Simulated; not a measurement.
# Se8Cr5Sr, r2SCAN: a self-consistent calculation at fixed positions

Program: an electronic-structure code (development build), plane waves with its own PAW datasets. The cell is a known structure type with other elements put in, at an estimated volume. It was generated, and needn't be a real material.

## Input

Lengths are in Å, energies in eV and positions fractional. Keys for the starting density, mixing and convergence are left out.

```yaml
crystal:
  lattice:
    - [0.0, 3.645784, 0.0]
    - [9.412193, -1.822892, 0.0]
    - [2.353662, 0.0, -8.78397]
  atoms:
    - { symbol: Se, position: [0.0849, 0.1698, 0.1769] }
    - { symbol: Se, position: [0.9151, 0.8302, 0.8231] }
    - { symbol: Se, position: [0.239, 0.478, 0.843] }
    - { symbol: Se, position: [0.761, 0.522, 0.157] }
    - { symbol: Cr, position: [0.0, 0.0, 0.0] }
    - { symbol: Cr, position: [0.3428, 0.6856, 0.9783] }
    - { symbol: Cr, position: [0.6572, 0.3144, 0.0217] }
    - { symbol: Cr, position: [0.2945, 0.589, 0.3372] }
    - { symbol: Cr, position: [0.7055, 0.411, 0.6628] }
    - { symbol: Se, position: [0.5754, 0.1508, 0.8437] }
    - { symbol: Se, position: [0.4246, 0.8492, 0.1563] }
    - { symbol: Se, position: [0.1685, 0.337, 0.51] }
    - { symbol: Se, position: [0.8315, 0.663, 0.49] }
    - { symbol: Sr, position: [0.5, 0.0, 0.5] }
kpoints:
  mp_grid: { grid: [5, 2, 2], shift: [0.5, 0.5, 0.5] }
magnetization:
  spin_polarized: false
scf:
  occupations: { method: fermi_dirac, width: 0.0731 }
  lower_state_search: "off"
hamiltonian:
  pseudopotentials: { kind: paw }
  xc: r2scan
basis:
  ecutwfc: 500
```

## Result

- Free energy: -64297.6597 eV per cell, -4592.6900 eV per atom (its zero depends on the PAW datasets)
- Energy extrapolated to zero smearing: -64297.4454 eV per cell
- Valence electrons: 208
- k-points at the start of the run: 10
- Spin: not polarised

Electrons near each atom are the smooth valence density's integral over a sphere (radii in Å: Se 1.40, Cr 1.40, Sr 1.40). The spheres may overlap, only waves up to 11 Å⁻¹ are summed, and the values aren't ionic charges.

| Atom | Electrons |
|---|---|
| Se 1 | 15.12 |
| Se 2 | 15.12 |
| Se 3 | 15.10 |
| Se 4 | 15.10 |
| Cr 5 | 13.35 |
| Cr 6 | 13.29 |
| Cr 7 | 13.29 |
| Cr 8 | 13.28 |
| Cr 9 | 13.28 |
| Se 10 | 15.14 |
| Se 11 | 15.14 |
| Se 12 | 15.10 |
| Se 13 | 15.10 |
| Sr 14 | 7.88 |

Long-wave Fourier components of the smooth valence density, as its integral over the cell times exp(-iG·r), in electrons:

| h k l | d, Å | Re | Im |
|---|---|---|---|
| 0 1 0 | 9.091 | -24.4 | 0.00 |
| 0 0 1 | 8.784 | 33.7 | 0.00 |
| 0 1 1 | 7.337 | 31.4 | 0.00 |
| 0 1 -1 | 5.631 | 11.0 | 0.00 |
| 0 2 1 | 4.546 | -22.6 | 0.00 |
| 0 2 0 | 4.546 | 2.71 | 0.00 |
| 0 1 2 | 4.429 | -13.5 | 0.00 |
| 0 0 2 | 4.392 | 18.8 | 0.00 |
| 0 2 2 | 3.668 | 10.9 | 0.00 |
| 0 2 -1 | 3.668 | 20.1 | 0.00 |
| 0 1 -2 | 3.606 | 13.5 | 0.00 |
| 1 0 0 | 3.575 | 0.70 | 0.00 |
| 1 -1 0 | 3.575 | 0.70 | 0.00 |
| 1 0 1 | 3.371 | -19.1 | 0.00 |

This state isn't known to be the ground state.
